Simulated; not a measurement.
# Zn2As3, BLYP: a self-consistent calculation at fixed positions

Program: an electronic-structure code (development build), plane waves with its own PAW datasets. The system is an isolated atom, molecule or cluster in a periodic box.

## Input

Lengths are in Å, energies in eV and positions fractional. Keys for the starting density, mixing and convergence are left out.

```yaml
crystal:
  lattice:
    - [17.406731, 0.0, 0.0]
    - [0.0, 17.406731, 0.0]
    - [0.0, 0.0, 17.406731]
  atoms:
    - { symbol: Zn, position: [0.5, 0.5, 0.5] }
    - { symbol: As, position: [0.557926716, 0.626989536, 0.514870283] }
    - { symbol: Zn, position: [0.526730447, 0.706756002, 0.401603571] }
    - { symbol: As, position: [0.468803731, 0.420233534, 0.386733289] }
    - { symbol: As, position: [0.557926716, 0.48034991, 0.300105946] }
kpoints:
  mp_grid: { grid: [1, 1, 1], shift: [0.0, 0.0, 0.0] }
magnetization:
  spin_polarized: false
scf:
  occupations: { method: fermi_dirac, width: 0.0248 }
  lower_state_search: "off"
hamiltonian:
  pseudopotentials: { kind: paw }
  xc: blyp
total_charge: 1
basis:
  ecutwfc: 420
```

## Result

- Free energy: -21248.2461 eV per cell, -4249.6492 eV per atom (its zero depends on the PAW datasets)
- Energy extrapolated to zero smearing: -21248.2419 eV per cell
- Valence electrons: 68
- k-points at the start of the run: 1
- Spin: not polarised

Electrons near each atom are the smooth valence density's integral over a sphere (radii in Å: Zn 1.40, As 1.40). The spheres may overlap, only waves up to 11 Å⁻¹ are summed, and the values aren't ionic charges.

| Atom | Electrons |
|---|---|
| Zn 1 | 11.01 |
| As 2 | 13.71 |
| Zn 3 | 10.80 |
| As 4 | 13.78 |
| As 5 | 13.58 |

Long-wave Fourier components of the smooth valence density, as its integral over the cell times exp(-iG·r), in electrons:

| h k l | d, Å | Re | Im |
|---|---|---|---|
| 0 0 1 | 17.407 | -51.3 | -28.8 |
| 0 1 0 | 17.407 | -52.4 | 12.8 |
| 1 0 0 | 17.407 | -64.7 | 9.50 |
| 0 1 1 | 12.308 | 37.2 | 9.28 |
| 0 1 -1 | 12.308 | 39.1 | -36.3 |
| 1 0 1 | 12.308 | 52.7 | 21.1 |
| 1 0 -1 | 12.308 | 45.4 | -33.5 |
| 1 1 0 | 12.308 | 43.5 | -18.8 |
| 1 -1 0 | 12.308 | 56.0 | 5.31 |
| 1 1 1 | 10.050 | -33.0 | -4.11 |
| 1 1 -1 | 10.050 | -28.1 | 36.9 |
| 1 -1 1 | 10.050 | -46.3 | -31.4 |
| 1 -1 -1 | 10.050 | -38.5 | 13.5 |
| 0 0 2 | 8.703 | 19.6 | 30.2 |

This state isn't known to be the ground state.
